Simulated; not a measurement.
# Cu4O8Cs4, PBE +U: a self-consistent calculation at fixed positions

Program: an electronic-structure code (development build), plane waves with its own PAW datasets. The cell matches entry 1527507 of the Crystallography Open Database, at 1.031 times its volume per atom.

## Input

Lengths are in Å, energies in eV and positions fractional. Keys for the starting density, mixing and convergence are left out.

```yaml
crystal:
  lattice:
    - [5.27320613, 0.0, 0.0]
    - [0.0, 12.31424957, 0.0]
    - [0.0, 0.0, -5.48534661]
  atoms:
    - { symbol: Cu, position: [0.0, 0.0, 0.75] }
    - { symbol: Cu, position: [0.5, 0.5, 0.75] }
    - { symbol: Cu, position: [0.0, 0.0, 0.25] }
    - { symbol: Cu, position: [0.5, 0.5, 0.25] }
    - { symbol: O, position: [0.0, 0.103, 0.0] }
    - { symbol: O, position: [0.5, 0.603, 0.0] }
    - { symbol: O, position: [0.0, 0.897, 0.5] }
    - { symbol: O, position: [0.5, 0.397, 0.5] }
    - { symbol: O, position: [0.0, 0.897, 0.0] }
    - { symbol: O, position: [0.5, 0.397, 0.0] }
    - { symbol: O, position: [0.0, 0.103, 0.5] }
    - { symbol: O, position: [0.5, 0.603, 0.5] }
    - { symbol: Cs, position: [0.0, 0.319, 0.75] }
    - { symbol: Cs, position: [0.5, 0.819, 0.75] }
    - { symbol: Cs, position: [0.0, 0.681, 0.25] }
    - { symbol: Cs, position: [0.5, 0.181, 0.25] }
kpoints:
  mp_grid: { grid: [4, 2, 4], shift: [0.5, 0.0, 0.5] }
magnetization:
  spin_polarized: true
scf:
  occupations: { method: fermi_dirac }
hamiltonian:
  pseudopotentials: { kind: paw }
  xc: pbe
  hubbard:
    projectors: all-electron-ortho-atomic
    sites: [{ species: Cu, l: d, u_eff: 5.47 }]
total_charge: -1
basis:
  ecutwfc: 420
```

## Result

- Free energy: -53708.0120 eV per cell, -3356.7508 eV per atom (its zero depends on the PAW datasets)
- Energy extrapolated to zero smearing: -53707.9325 eV per cell
- Valence electrons: 161
- k-points at the start of the run: 8
- Spin: collinear
- Total spin moment of the cell: about 1.0 μB

Electrons near each atom are the smooth valence density's integral over a sphere (radii in Å: Cu 1.40, O 0.95, Cs 1.40). The spheres may overlap, only waves up to 11 Å⁻¹ are summed, and the values aren't ionic charges. The spin moments are the program's own, from other spheres that don't overlap.

| Atom | Electrons | Spin moment, μB |
|---|---|---|
| Cu 1 | 19.66 | 0.20 |
| Cu 2 | 19.66 | 0.20 |
| Cu 3 | 19.66 | 0.20 |
| Cu 4 | 19.66 | 0.20 |
| O 5 | 5.60 | 0.02 |
| O 6 | 5.60 | 0.02 |
| O 7 | 5.60 | 0.02 |
| O 8 | 5.60 | 0.02 |
| O 9 | 5.60 | 0.02 |
| O 10 | 5.60 | 0.02 |
| O 11 | 5.60 | 0.02 |
| O 12 | 5.60 | 0.02 |
| Cs 13 | 6.72 | 0.00 |
| Cs 14 | 6.72 | 0.00 |
| Cs 15 | 6.72 | 0.00 |
| Cs 16 | 6.72 | 0.00 |

Long-wave Fourier components of the smooth valence density, as its integral over the cell times exp(-iG·r), in electrons:

| h k l | d, Å | Re | Im |
|---|---|---|---|
| 0 2 0 | 6.157 | 65.4 | 0.00 |
| 1 1 0 | 4.848 | 93.1 | 0.00 |
| 1 -1 0 | 4.848 | 93.1 | 0.00 |
| 0 2 1 | 4.096 | -14.9 | 0.00 |
| 0 2 -1 | 4.096 | 14.9 | 0.00 |
| 1 1 1 | 3.632 | 15.2 | 0.00 |
| 1 1 -1 | 3.632 | -15.2 | 0.00 |
| 1 -1 1 | 3.632 | -15.2 | 0.00 |
| 1 -1 -1 | 3.632 | 15.2 | 0.00 |
| 1 3 0 | 3.239 | 59.1 | 0.00 |
| 1 -3 0 | 3.239 | 59.1 | 0.00 |
| 0 4 0 | 3.079 | 24.6 | 0.00 |
| 1 3 1 | 2.789 | -2.71 | 0.00 |
| 1 3 -1 | 2.789 | 2.71 | 0.00 |

This state isn't known to be the ground state.
